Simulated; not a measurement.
# Hf4Se4Si4, PBE: a self-consistent calculation at fixed positions

Program: an electronic-structure code (development build), plane waves with its own PAW datasets. The cell is disordered. It was generated, and needn't be a real material.

## Input

Lengths are in Å, energies in eV and positions fractional. Keys for the starting density, mixing and convergence are left out.

```yaml
crystal:
  lattice:
    - [5.462979, 1.057924, -0.845097]
    - [-0.542746, 6.3441, -0.437627]
    - [0.648628, -0.27074, 6.932902]
  atoms:
    - { symbol: Hf, position: [0.90465, 0.047247, 0.80175] }
    - { symbol: Hf, position: [0.709177, 0.590839, 0.833248] }
    - { symbol: Hf, position: [0.440802, 0.448304, 0.186363] }
    - { symbol: Hf, position: [0.130913, 0.91587, 0.215267] }
    - { symbol: Se, position: [0.8601, 0.728066, 0.475772] }
    - { symbol: Se, position: [0.204207, 0.641831, 0.86029] }
    - { symbol: Se, position: [0.599438, 0.970291, 0.096672] }
    - { symbol: Se, position: [0.399831, 0.065477, 0.775769] }
    - { symbol: Si, position: [0.012947, 0.364102, 0.341558] }
    - { symbol: Si, position: [0.328728, 0.731844, 0.548207] }
    - { symbol: Si, position: [0.739033, 0.124394, 0.421544] }
    - { symbol: Si, position: [0.412515, 0.354007, 0.569705] }
kpoints:
  mp_grid: { grid: [3, 3, 3], shift: [0.0, 0.5, 0.5] }
magnetization:
  spin_polarized: false
scf:
  occupations: { method: fermi_dirac }
  lower_state_search: "off"
hamiltonian:
  pseudopotentials: { kind: paw }
  xc: pbe
basis:
  ecutwfc: 420
```

## Result

- Free energy: -87303.4483 eV per cell, -7275.2874 eV per atom (its zero depends on the PAW datasets)
- Energy extrapolated to zero smearing: -87303.2980 eV per cell
- Valence electrons: 184
- k-points at the start of the run: 14
- Spin: not polarised

Electrons near each atom are the smooth valence density's integral over a sphere (radii in Å: Hf 1.40, Se 1.40, Si 1.40). The spheres may overlap, only waves up to 11 Å⁻¹ are summed, and the values aren't ionic charges.

| Atom | Electrons |
|---|---|
| Hf 1 | 23.84 |
| Hf 2 | 23.84 |
| Hf 3 | 23.79 |
| Hf 4 | 23.86 |
| Se 5 | 15.16 |
| Se 6 | 15.22 |
| Se 7 | 15.19 |
| Se 8 | 15.19 |
| Si 9 | 3.27 |
| Si 10 | 3.43 |
| Si 11 | 3.53 |
| Si 12 | 3.50 |

Long-wave Fourier components of the smooth valence density, as its integral over the cell times exp(-iG·r), in electrons:

| h k l | d, Å | Re | Im |
|---|---|---|---|
| 0 0 1 | 6.912 | 32.7 | 11.3 |
| 0 1 0 | 6.303 | 15.0 | 28.7 |
| 1 0 0 | 5.583 | -3.63 | 5.83 |
| 0 1 -1 | 4.930 | 5.23 | -2.53 |
| 1 0 -1 | 4.463 | 9.75 | -14.4 |
| 0 1 1 | 4.425 | 2.43 | 2.70 |
| 1 1 0 | 4.423 | 23.8 | 15.6 |
| 1 0 1 | 4.233 | -41.7 | 5.85 |
| 1 -1 0 | 3.972 | 31.5 | -19.5 |
| 1 1 -1 | 3.944 | -0.05 | 16.0 |
| 1 1 1 | 3.540 | 28.5 | -18.1 |
| 1 -1 1 | 3.489 | -10.6 | 2.23 |
| 0 0 2 | 3.456 | -50.3 | 14.7 |
| 1 -1 -1 | 3.400 | 6.08 | 17.0 |

This state isn't known to be the ground state.
